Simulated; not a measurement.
# C4H4, PBE: a self-consistent calculation at fixed positions

Program: an electronic-structure code (development build), plane waves with its own PAW datasets. The cell is a crystal's, with a point defect. It was generated, and needn't be a real material.

## Input

Lengths are in Å, energies in eV and positions fractional. Keys for the starting density, mixing and convergence are left out.

```yaml
crystal:
  lattice:
    - [-6.183721, -0.03519, -0.155049]
    - [0.052671, -2.799216, 2.767833]
    - [0.086867, 2.836691, 2.808298]
  atoms:
    - { symbol: C, position: [0.940221, 0.920035, 0.081302] }
    - { symbol: C, position: [0.066619, 0.075103, 0.919931] }
    - { symbol: H, position: [0.4446, 0.576789, 0.421422] }
    - { symbol: C, position: [0.563922, 0.422182, 0.577824] }
    - { symbol: H, position: [0.82857, 0.787609, 0.215757] }
    - { symbol: H, position: [0.174133, 0.212094, 0.783415] }
    - { symbol: H, position: [0.326466, 0.719819, 0.282255] }
    - { symbol: C, position: [0.671938, 0.287904, 0.710893] }
kpoints:
  mp_grid: { grid: [3, 5, 5], shift: [0.5, 0.5, 0.5] }
magnetization:
  spin_polarized: false
scf:
  occupations: { method: fermi_dirac }
  lower_state_search: "off"
hamiltonian:
  pseudopotentials: { kind: paw }
  xc: pbe
basis:
  ecutwfc: 420
```

## Result

- Free energy: -1052.9651 eV per cell, -131.6206 eV per atom (its zero depends on the PAW datasets)
- Energy extrapolated to zero smearing: -1052.9452 eV per cell
- Valence electrons: 20
- k-points at the start of the run: 38
- Spin: not polarised

Electrons near each atom are the smooth valence density's integral over a sphere (radii in Å: C 1.06, H 0.66). The spheres may overlap, only waves up to 11 Å⁻¹ are summed, and the values aren't ionic charges.

| Atom | Electrons |
|---|---|
| C 1 | 4.50 |
| C 2 | 4.52 |
| H 3 | 0.83 |
| C 4 | 5.06 |
| H 5 | 0.90 |
| H 6 | 0.91 |
| H 7 | 0.52 |
| C 8 | 4.76 |

Long-wave Fourier components of the smooth valence density, as the integral over the cell of the density times exp(-iG·r), in electrons:

| h k l | d, Å | Re | Im |
|---|---|---|---|
| 1 0 0 | 6.178 | 1.05 | 3.38 |
| 0 0 1 | 3.989 | 1.28 | 3.27 |
| 0 1 0 | 3.935 | 1.38 | -3.20 |
| 1 0 -1 | 3.420 | 8.94 | 0.56 |
| 1 -1 0 | 3.361 | 5.92 | -3.28 |
| 1 0 1 | 3.286 | 5.82 | -3.15 |
| 1 1 0 | 3.279 | 8.70 | 0.58 |
| 2 0 0 | 3.089 | 3.22 | -3.15 |
| 0 1 -1 | 2.818 | 0.52 | 2.35 |
| 0 1 1 | 2.785 | 10.8 | 0.07 |
| 1 -1 -1 | 2.588 | 0.48 | 1.78 |
| 1 1 -1 | 2.575 | -2.16 | -2.25 |
| 1 -1 1 | 2.553 | 4.85 | 0.72 |
| 2 0 -1 | 2.495 | -3.86 | 1.47 |

This state isn't known to be the ground state.
